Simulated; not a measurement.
# Mn3ZnN, LDA: a self-consistent calculation at fixed positions

Program: an electronic-structure code (development build), plane waves with its own PAW datasets. The cell is strained, with displaced atoms. It was generated, and needn't be a real material.

## Input

Lengths are in Å, energies in eV and positions fractional. Keys for the starting density, mixing and convergence are left out.

```yaml
crystal:
  lattice:
    - [3.951705, -0.006761, 0.003272]
    - [-0.006761, 3.948939, -0.011472]
    - [0.003272, -0.011472, 3.957203]
  atoms:
    - { symbol: Mn, position: [0.037287, 0.502654, 0.484643], spin: 4.5, spin_axis: [1.0, 0.0, 0.0] }
    - { symbol: Mn, position: [0.496751, 0.980497, 0.524804], spin: 4.5, spin_axis: [-0.5, 0.86602, 0.0] }
    - { symbol: Mn, position: [0.497281, 0.502826, 0.996059], spin: 4.5, spin_axis: [-0.49999, -0.86603, 0.0] }
    - { symbol: Zn, position: [0.995819, 0.011562, 0.994633] }
    - { symbol: "N", position: [0.503766, 0.481099, 0.514214] }
kpoints:
  mp_grid: { grid: [5, 5, 5], shift: [0.5, 0.0, 0.5] }
magnetization:
  noncollinear: true
  spin_orbit: false
scf:
  occupations: { method: fermi_dirac }
hamiltonian:
  pseudopotentials: { kind: paw }
  xc: lda
basis:
  ecutwfc: 420
```

## Result

- Free energy: -15144.3134 eV per cell, -3028.8627 eV per atom (its zero depends on the PAW datasets)
- Energy extrapolated to zero smearing: -15144.2544 eV per cell
- Valence electrons: 62
- k-points at the start of the run: 63
- Spin: spinor wavefunctions
- Total spin moment of the cell: about (-0.1, 0.1, 0.0) μB

Electrons near each atom are the smooth valence density's integral over a sphere (radii in Å: Mn 1.40, Zn 1.40, N 1.02). The spheres may overlap, only waves up to 11 Å⁻¹ are summed, and the values aren't ionic charges. The spin moments are the program's own, under a smooth weight round each atom that overlaps its neighbours', so an atom can show some of a neighbour's spin and they needn't add up to the total.

| Atom | Electrons | Spin moment (x, y, z), μB |
|---|---|---|
| Mn 1 | 14.85 | 2.33, 0.03, 0.00 |
| Mn 2 | 14.80 | -1.19, 2.00, 0.00 |
| Mn 3 | 14.80 | -1.22, -1.98, 0.00 |
| Zn 4 | 11.33 | 0.00, 0.00, 0.00 |
| N 5 | 5.13 | 0.01, 0.00, 0.00 |

Long-wave Fourier components of the smooth valence density, as its integral over the cell times exp(-iG·r), in electrons:

| h k l | d, Å | Re | Im |
|---|---|---|---|
| 0 0 1 | 3.957 | -6.04 | 1.69 |
| 1 0 0 | 3.952 | -6.57 | -2.92 |
| 0 1 0 | 3.949 | -6.32 | 0.72 |
| 0 1 -1 | 2.803 | 1.52 | -3.65 |
| 1 0 1 | 2.799 | 1.27 | -0.26 |
| 1 -1 0 | 2.798 | 1.50 | 3.90 |
| 1 0 -1 | 2.794 | 1.68 | 5.24 |
| 1 1 0 | 2.788 | 1.69 | 0.99 |
| 0 1 1 | 2.787 | 1.25 | 0.82 |
| 1 -1 1 | 2.290 | 29.6 | -1.17 |
| 1 1 -1 | 2.283 | 29.0 | -1.65 |
| 1 -1 -1 | 2.279 | 29.4 | -1.49 |
| 1 1 1 | 2.276 | 29.7 | -1.31 |
| 0 0 2 | 1.979 | 30.0 | -0.41 |

This state isn't known to be the ground state.
